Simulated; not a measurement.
# PbCa, BLYP: a self-consistent calculation at fixed positions

Program: an electronic-structure code (development build), plane waves with its own PAW datasets. The cell is a known structure type with other elements put in, at an estimated volume. It was generated, and needn't be a real material.

## Input

Lengths are in Å, energies in eV and positions fractional. Keys for the starting density, mixing and convergence are left out.

```yaml
crystal:
  lattice:
    - [2.711828, 1.565671, 2.243275]
    - [-2.711828, 1.565671, 2.243275]
    - [0.0, -3.131354, 2.243275]
  atoms:
    - { symbol: Pb, position: [0.0, 0.0, 0.0] }
    - { symbol: Ca, position: [0.5, 0.5, 0.5] }
kpoints:
  mp_grid: { grid: [5, 5, 5], shift: [0.0, 0.0, 0.0] }
magnetization:
  spin_polarized: false
scf:
  occupations: { method: fermi_dirac }
  lower_state_search: "off"
hamiltonian:
  pseudopotentials: { kind: paw }
  xc: blyp
basis:
  ecutwfc: 420
```

## Result

- Free energy: -13758.2738 eV per cell, -6879.1369 eV per atom (its zero depends on the PAW datasets)
- Energy extrapolated to zero smearing: -13758.2626 eV per cell
- Valence electrons: 24
- k-points at the start of the run: 19
- Spin: not polarised

Electrons near each atom are the smooth valence density's integral over a sphere (radii in Å: Pb 1.40, Ca 1.40). The spheres may overlap, only waves up to 11 Å⁻¹ are summed, and the values aren't ionic charges.

| Atom | Electrons |
|---|---|
| Pb 1 | 12.15 |
| Ca 2 | 8.47 |

Long-wave Fourier components of the smooth valence density, as the integral over the cell of the density times exp(-iG·r), in electrons:

| h k l | d, Å | Re | Im |
|---|---|---|---|
| 0 0 1 | 3.852 | 2.69 | 0.00 |
| 0 1 0 | 3.852 | 2.69 | 0.00 |
| 1 0 0 | 3.852 | 2.69 | 0.00 |
| 1 0 1 | 2.735 | 11.9 | 0.00 |
| 0 1 1 | 2.735 | 11.9 | 0.00 |
| 1 1 0 | 2.735 | 11.9 | 0.00 |
| 0 1 -1 | 2.712 | 11.8 | 0.00 |
| 1 0 -1 | 2.712 | 11.8 | 0.00 |
| 1 -1 0 | 2.712 | 11.8 | 0.00 |
| 1 1 1 | 2.243 | 0.81 | 0.00 |
| 1 1 -1 | 2.217 | 0.78 | 0.00 |
| 1 -1 1 | 2.217 | 0.78 | 0.00 |
| 1 -1 -1 | 2.217 | 0.78 | 0.00 |
| 0 0 2 | 1.926 | 7.31 | 0.00 |

This state isn't known to be the ground state.
